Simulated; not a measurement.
# PrS, PBE: a self-consistent calculation at fixed positions

Program: an electronic-structure code (development build), plane waves with its own PAW datasets. The cell is a known structure type with other elements put in, at an estimated volume. It was generated, and needn't be a real material.

## Input

Lengths are in Å, energies in eV and positions fractional. Keys for the starting density, mixing and convergence are left out.

```yaml
crystal:
  lattice:
    - [0.0, 2.8442, 2.8442]
    - [2.8442, 0.0, 2.8442]
    - [2.8442, 2.8442, 0.0]
  atoms:
    - { symbol: Pr, position: [0.0, 0.0, 0.0] }
    - { symbol: S, position: [0.5, 0.5, 0.5] }
kpoints:
  mp_grid: { grid: [6, 6, 6], shift: [0.0, 0.0, 0.0] }
magnetization:
  spin_polarized: false
scf:
  occupations: { method: fermi_dirac }
  lower_state_search: "off"
hamiltonian:
  pseudopotentials: { kind: paw }
  xc: pbe
basis:
  ecutwfc: 420
```

## Result

- Free energy: -7840.4286 eV per cell, -3920.2143 eV per atom (its zero depends on the PAW datasets)
- Energy extrapolated to zero smearing: -7840.2301 eV per cell
- Valence electrons: 19
- k-points at the start of the run: 16
- Spin: not polarised

Electrons near each atom are the smooth valence density's integral over a sphere (radii in Å: Pr 1.40, S 1.32). The spheres may overlap, only waves up to 11 Å⁻¹ are summed, and the values aren't ionic charges.

| Atom | Electrons |
|---|---|
| Pr 1 | 10.48 |
| S 2 | 5.48 |

Long-wave Fourier components of the smooth valence density, as its integral over the cell times exp(-iG·r), in electrons:

| h k l | d, Å | Re | Im |
|---|---|---|---|
| 0 0 1 | 3.284 | 3.26 | 0.00 |
| 0 1 0 | 3.284 | 3.26 | 0.00 |
| 1 0 0 | 3.284 | 3.26 | 0.00 |
| 1 1 1 | 3.284 | 3.26 | 0.00 |
| 0 1 1 | 2.844 | 7.57 | 0.00 |
| 1 0 1 | 2.844 | 7.57 | 0.00 |
| 1 1 0 | 2.844 | 7.57 | 0.00 |
| 0 1 -1 | 2.011 | 3.29 | 0.00 |
| 1 0 -1 | 2.011 | 3.29 | 0.00 |
| 1 1 2 | 2.011 | 3.29 | 0.00 |
| 1 -1 0 | 2.011 | 3.29 | 0.00 |
| 1 2 1 | 2.011 | 3.29 | 0.00 |
| 2 1 1 | 2.011 | 3.29 | 0.00 |
| 0 1 2 | 1.715 | 1.11 | 0.00 |

This state isn't known to be the ground state.
